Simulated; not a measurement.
# Hg2Cl8PdRb2, PBE +U: a self-consistent calculation at fixed positions

Program: an electronic-structure code (development build), plane waves with its own PAW datasets. The cell is strained, with displaced atoms. It was generated, and needn't be a real material.

## Input

Lengths are in Å, energies in eV and positions fractional. Keys for the starting density, mixing and convergence are left out.

```yaml
crystal:
  lattice:
    - [5.910046, 3.349011, 0.046325]
    - [5.955506, -3.425335, 0.120602]
    - [3.344627, 0.078308, -9.544078]
  atoms:
    - { symbol: Hg, position: [0.132916, 0.133784, 0.600986] }
    - { symbol: Hg, position: [0.865332, 0.837805, 0.40044] }
    - { symbol: Cl, position: [0.926377, 0.916476, 0.679774] }
    - { symbol: Cl, position: [0.062291, 0.098399, 0.303967] }
    - { symbol: Cl, position: [0.898709, 0.356688, 0.862309] }
    - { symbol: Cl, position: [0.618146, 0.110997, 0.130697] }
    - { symbol: Cl, position: [0.097929, 0.620395, 0.156072] }
    - { symbol: Cl, position: [0.372229, 0.915991, 0.869237] }
    - { symbol: Pd, position: [0.006767, 0.014029, 0.007843] }
    - { symbol: Rb, position: [0.3747, 0.363211, 0.841115] }
    - { symbol: Rb, position: [0.602282, 0.648092, 0.160686] }
    - { symbol: Cl, position: [0.350122, 0.35573, 0.498854] }
    - { symbol: Cl, position: [0.644474, 0.656755, 0.504588] }
kpoints:
  mp_grid: { grid: [3, 3, 2], shift: [0.0, 0.5, 0.0] }
magnetization:
  spin_polarized: false
scf:
  occupations: { method: cold, width: 0.2392 }
  lower_state_search: "off"
hamiltonian:
  pseudopotentials: { kind: paw }
  xc: pbe
  hubbard:
    projectors: all-electron-ortho-atomic
    sites: [{ species: Pd, l: d, u_eff: 2.48 }]
basis:
  ecutwfc: 420
```

## Result

- Free energy: -49782.5857 eV per cell, -3829.4297 eV per atom (its zero depends on the PAW datasets)
- Energy extrapolated to zero smearing: -49782.5857 eV per cell
- Valence electrons: 132
- k-points at the start of the run: 10
- Spin: not polarised

Electrons near each atom are the smooth valence density's integral over a sphere (radii in Å: Hg 1.40, Cl 1.28, Pd 1.40, Rb 1.40). The spheres may overlap, only waves up to 11 Å⁻¹ are summed, and the values aren't ionic charges.

| Atom | Electrons |
|---|---|
| Hg 1 | 18.42 |
| Hg 2 | 18.46 |
| Cl 3 | 6.17 |
| Cl 4 | 6.12 |
| Cl 5 | 6.23 |
| Cl 6 | 6.20 |
| Cl 7 | 6.16 |
| Cl 8 | 6.23 |
| Pd 9 | 17.24 |
| Rb 10 | 7.45 |
| Rb 11 | 7.45 |
| Cl 12 | 6.14 |
| Cl 13 | 6.23 |

Eigenvalues of the Hubbard occupation matrices (for one spin):

- Pd 9 4d: 0.55 0.98 0.99 0.99 0.99

Long-wave Fourier components of the smooth valence density, as its integral over the cell times exp(-iG·r), in electrons:

| h k l | d, Å | Re | Im |
|---|---|---|---|
| 0 0 1 | 9.588 | -5.92 | -1.38 |
| 0 1 0 | 5.853 | 32.3 | -0.87 |
| 1 0 0 | 5.754 | 32.9 | -1.21 |
| 1 1 1 | 5.708 | 36.3 | -1.65 |
| 1 1 0 | 5.626 | 7.60 | -2.65 |
| 1 0 1 | 5.380 | 12.9 | -1.97 |
| 0 1 1 | 5.358 | 20.0 | -2.77 |
| 0 0 2 | 4.794 | 18.8 | -2.16 |
| 0 1 -1 | 4.698 | -20.1 | -5.68 |
| 1 0 -1 | 4.582 | -22.0 | -0.56 |
| 1 1 2 | 4.404 | -8.58 | -6.71 |
| 1 1 -1 | 4.293 | 2.49 | -3.17 |
| 1 0 2 | 4.061 | -0.43 | -0.66 |
| 0 1 2 | 4.009 | 2.25 | -4.08 |

This state isn't known to be the ground state.
